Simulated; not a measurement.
# Na2Be2H6, a composed functional: a self-consistent calculation at fixed positions

Program: an electronic-structure code (development build), plane waves with its own PAW datasets. The cell is disordered. It was generated, and needn't be a real material.

## Input

Lengths are in Å, energies in eV and positions fractional. Keys for the starting density, mixing and convergence are left out.

```yaml
crystal:
  lattice:
    - [3.69395, -0.688229, -0.137611]
    - [0.614282, 4.072662, 0.005142]
    - [0.076521, 0.137101, 4.589201]
  atoms:
    - { symbol: Na, position: [0.163313, 0.293397, 0.807982] }
    - { symbol: Na, position: [0.677258, 0.075944, 0.291889] }
    - { symbol: Be, position: [0.666615, 0.569574, 0.575014] }
    - { symbol: Be, position: [0.21205, 0.59935, 0.28504] }
    - { symbol: H, position: [0.642946, 0.630638, 0.983851] }
    - { symbol: H, position: [0.623323, 0.020491, 0.765866] }
    - { symbol: H, position: [0.950687, 0.869843, 0.975248] }
    - { symbol: H, position: [0.222473, 0.915307, 0.090227] }
    - { symbol: H, position: [0.794278, 0.559913, 0.251638] }
    - { symbol: H, position: [0.181193, 0.225938, 0.24615] }
kpoints:
  mp_grid: { grid: [5, 5, 4], shift: [0.0, 0.0, 0.0] }
magnetization:
  spin_polarized: false
scf:
  occupations: { method: fermi_dirac }
  lower_state_search: "off"
hamiltonian:
  pseudopotentials: { kind: paw }
  xc: { exchange: rpw86, correlation: pbe }
basis:
  ecutwfc: 420
```

## Result

- Free energy: -3270.2654 eV per cell, -327.0265 eV per atom (its zero depends on the PAW datasets)
- Energy extrapolated to zero smearing: -3270.2572 eV per cell
- Valence electrons: 28
- k-points at the start of the run: 51
- Spin: not polarised

Electrons near each atom are the smooth valence density's integral over a sphere (radii in Å: Na 1.40, Be 1.31, H 0.66). The spheres may overlap, only waves up to 11 Å⁻¹ are summed, and the values aren't ionic charges.

| Atom | Electrons |
|---|---|
| Na 1 | 8.67 |
| Na 2 | 8.73 |
| Be 3 | 1.87 |
| Be 4 | 2.29 |
| H 5 | 0.63 |
| H 6 | 0.62 |
| H 7 | 0.60 |
| H 8 | 0.69 |
| H 9 | 0.71 |
| H 10 | 0.73 |

Long-wave Fourier components of the smooth valence density, as its integral over the cell times exp(-iG·r), in electrons:

| h k l | d, Å | Re | Im |
|---|---|---|---|
| 0 0 1 | 4.588 | 1.78 | -1.95 |
| 0 1 0 | 4.114 | 3.57 | -8.58 |
| 1 0 0 | 3.757 | 0.54 | 0.70 |
| 0 1 1 | 3.114 | 2.00 | -6.85 |
| 0 1 -1 | 3.015 | -3.95 | 5.49 |
| 1 0 -1 | 2.942 | -6.84 | -8.24 |
| 1 0 1 | 2.872 | 11.7 | 1.19 |
| 1 -1 0 | 2.822 | 0.37 | 7.73 |
| 1 1 0 | 2.729 | -6.53 | 3.74 |
| 1 -1 -1 | 2.449 | 4.90 | -7.97 |
| 1 -1 1 | 2.361 | 2.05 | 7.67 |
| 1 1 1 | 2.349 | 4.28 | -7.43 |
| 1 1 -1 | 2.341 | -7.66 | 2.63 |
| 0 0 2 | 2.294 | -9.92 | 6.83 |

This state isn't known to be the ground state.
